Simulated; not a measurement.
# W4O8, r2SCAN: a self-consistent calculation at fixed positions

Program: an electronic-structure code (development build), plane waves with its own PAW datasets. The cell matches entry 1548686 of the Crystallography Open Database, at 0.961 times its volume per atom.

## Input

Lengths are in Å, energies in eV and positions fractional. Keys for the starting density, mixing and convergence are left out.

```yaml
crystal:
  lattice:
    - [5.50352974, 0.0, 0.0]
    - [0.0, 4.83415352, 0.0]
    - [-2.85202821, 0.0, 4.80756795]
  atoms:
    - { symbol: W, position: [0.2309, 0.9912, 0.0147] }
    - { symbol: W, position: [0.7691, 0.4912, 0.4853] }
    - { symbol: W, position: [0.7691, 0.0088, 0.9853] }
    - { symbol: W, position: [0.2309, 0.5088, 0.5147] }
    - { symbol: O, position: [0.1138, 0.2212, 0.2345] }
    - { symbol: O, position: [0.8862, 0.7212, 0.2655] }
    - { symbol: O, position: [0.8862, 0.7788, 0.7655] }
    - { symbol: O, position: [0.1138, 0.2788, 0.7345] }
    - { symbol: O, position: [0.3901, 0.6981, 0.2985] }
    - { symbol: O, position: [0.6099, 0.1981, 0.2015] }
    - { symbol: O, position: [0.6099, 0.3019, 0.7015] }
    - { symbol: O, position: [0.3901, 0.8019, 0.7985] }
kpoints:
  mp_grid: { grid: [4, 4, 4], shift: [0.0, 0.0, 0.0] }
magnetization:
  spin_polarized: false
scf:
  occupations: { method: fermi_dirac }
  lower_state_search: "off"
hamiltonian:
  pseudopotentials: { kind: paw }
  xc: r2scan
basis:
  ecutwfc: 500
```

## Result

- Free energy: -46142.0149 eV per cell, -3845.1679 eV per atom (its zero depends on the PAW datasets)
- Energy extrapolated to zero smearing: -46141.9926 eV per cell
- Valence electrons: 104
- k-points at the start of the run: 30
- Spin: not polarised

Electrons near each atom are the smooth valence density's integral over a sphere (radii in Å: W 1.40, O 0.95). The spheres may overlap, only waves up to 11 Å⁻¹ are summed, and the values aren't ionic charges.

| Atom | Electrons |
|---|---|
| W 1 | 13.30 |
| W 2 | 13.30 |
| W 3 | 13.30 |
| W 4 | 13.30 |
| O 5 | 5.91 |
| O 6 | 5.91 |
| O 7 | 5.91 |
| O 8 | 5.91 |
| O 9 | 5.87 |
| O 10 | 5.87 |
| O 11 | 5.87 |
| O 12 | 5.87 |

Long-wave Fourier components of the smooth valence density, as its integral over the cell times exp(-iG·r), in electrons:

| h k l | d, Å | Re | Im |
|---|---|---|---|
| 1 0 0 | 4.733 | 4.84 | 0.00 |
| 1 1 -1 | 3.413 | 4.50 | 0.00 |
| 1 -1 -1 | 3.413 | 4.50 | 0.00 |
| 0 1 1 | 3.409 | 34.9 | 0.00 |
| 0 1 -1 | 3.409 | 34.9 | 0.00 |
| 1 1 0 | 3.382 | 1.02 | 0.00 |
| 1 -1 0 | 3.382 | -1.02 | 0.00 |
| 1 0 -2 | 2.795 | 2.38 | 0.00 |
| 1 1 -2 | 2.420 | -1.03 | 0.00 |
| 1 -1 -2 | 2.420 | 1.03 | 0.00 |
| 0 2 0 | 2.417 | -3.95 | 0.00 |
| 2 0 -2 | 2.410 | -12.6 | 0.00 |
| 0 0 2 | 2.404 | -5.29 | 0.00 |
| 2 1 -1 | 2.391 | -12.6 | 0.00 |

This state isn't known to be the ground state.
